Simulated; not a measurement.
# YKFe2O5, PBE +U: a self-consistent calculation at fixed positions

Program: an electronic-structure code (development build), plane waves with its own PAW datasets. The cell is a known structure type with other elements put in, at an estimated volume. It was generated, and needn't be a real material.

## Input

Lengths are in Å, energies in eV and positions fractional. Keys for the starting density, mixing and convergence are left out.

```yaml
crystal:
  lattice:
    - [3.966759, 0.0, 0.0]
    - [0.0, 3.94673, 0.0]
    - [0.0, 0.0, 7.629552]
  atoms:
    - { symbol: "Y", position: [0.0, 0.0, 0.5], spin: 0.0 }
    - { symbol: K, position: [0.0, 0.0, 0.0], spin: 0.0 }
    - { symbol: Fe, position: [0.5, 0.5, 0.26399], spin: 4.0 }
    - { symbol: Fe, position: [0.5, 0.5, 0.73601], spin: -4.0 }
    - { symbol: O, position: [0.5, 0.5, 0.0], spin: 0.0 }
    - { symbol: O, position: [0.5, 0.0, 0.3137], spin: 0.0 }
    - { symbol: O, position: [0.5, 0.0, 0.6863], spin: 0.0 }
    - { symbol: O, position: [0.0, 0.5, 0.3127], spin: 0.0 }
    - { symbol: O, position: [0.0, 0.5, 0.6873], spin: 0.0 }
kpoints:
  mp_grid: { grid: [5, 5, 3], shift: [0.5, 0.5, 0.5] }
magnetization:
  spin_polarized: true
scf:
  occupations: { method: fermi_dirac }
hamiltonian:
  pseudopotentials: { kind: paw }
  xc: pbe
  hubbard:
    projectors: all-electron-ortho-atomic
    sites: [{ species: Fe, l: d, u_eff: 6.4 }]
    double_counting: amf
basis:
  ecutwfc: 420
```

## Result

- Free energy: -17195.5365 eV per cell, -1910.6152 eV per atom (its zero depends on the PAW datasets)
- Energy extrapolated to zero smearing: -17195.5347 eV per cell
- Valence electrons: 82
- k-points at the start of the run: 38 (the crystal's symmetry wasn't imposed)
- Spin: collinear
- Total spin moment of the cell: about 0.0 μB

Electrons near each atom are the smooth valence density's integral over a sphere (radii in Å: Y 1.40, K 1.40, Fe 1.40, O 0.95). The spheres may overlap, only waves up to 11 Å⁻¹ are summed, and the values aren't ionic charges. The spin moments are the program's own, from other spheres that don't overlap.

| Atom | Electrons | Spin moment, μB |
|---|---|---|
| Y 1 | 8.84 | 0.00 |
| K 2 | 7.86 | 0.00 |
| Fe 3 | 15.65 | 0.52 |
| Fe 4 | 15.65 | -0.52 |
| O 5 | 5.58 | 0.00 |
| O 6 | 5.68 | 0.09 |
| O 7 | 5.68 | -0.09 |
| O 8 | 5.68 | 0.02 |
| O 9 | 5.68 | -0.02 |

Long-wave Fourier components of the smooth valence density, as its integral over the cell times exp(-iG·r), in electrons:

| h k l | d, Å | Re | Im |
|---|---|---|---|
| 0 0 1 | 7.630 | -7.13 | 0.00 |
| 1 0 0 | 3.967 | -17.4 | 0.00 |
| 0 1 0 | 3.947 | -17.4 | 0.00 |
| 0 0 2 | 3.815 | -21.1 | 0.00 |
| 1 0 1 | 3.519 | -3.24 | 0.00 |
| 1 0 -1 | 3.519 | -3.24 | 0.00 |
| 0 1 1 | 3.506 | -3.34 | 0.00 |
| 0 1 -1 | 3.506 | -3.34 | 0.00 |
| 1 1 0 | 2.798 | 17.9 | 0.00 |
| 1 -1 0 | 2.798 | 18.0 | 0.00 |
| 1 0 2 | 2.750 | 26.0 | 0.00 |
| 1 0 -2 | 2.750 | 26.0 | 0.00 |
| 0 1 2 | 2.743 | 26.1 | 0.00 |
| 0 1 -2 | 2.743 | 26.1 | 0.00 |

This state isn't known to be the ground state.
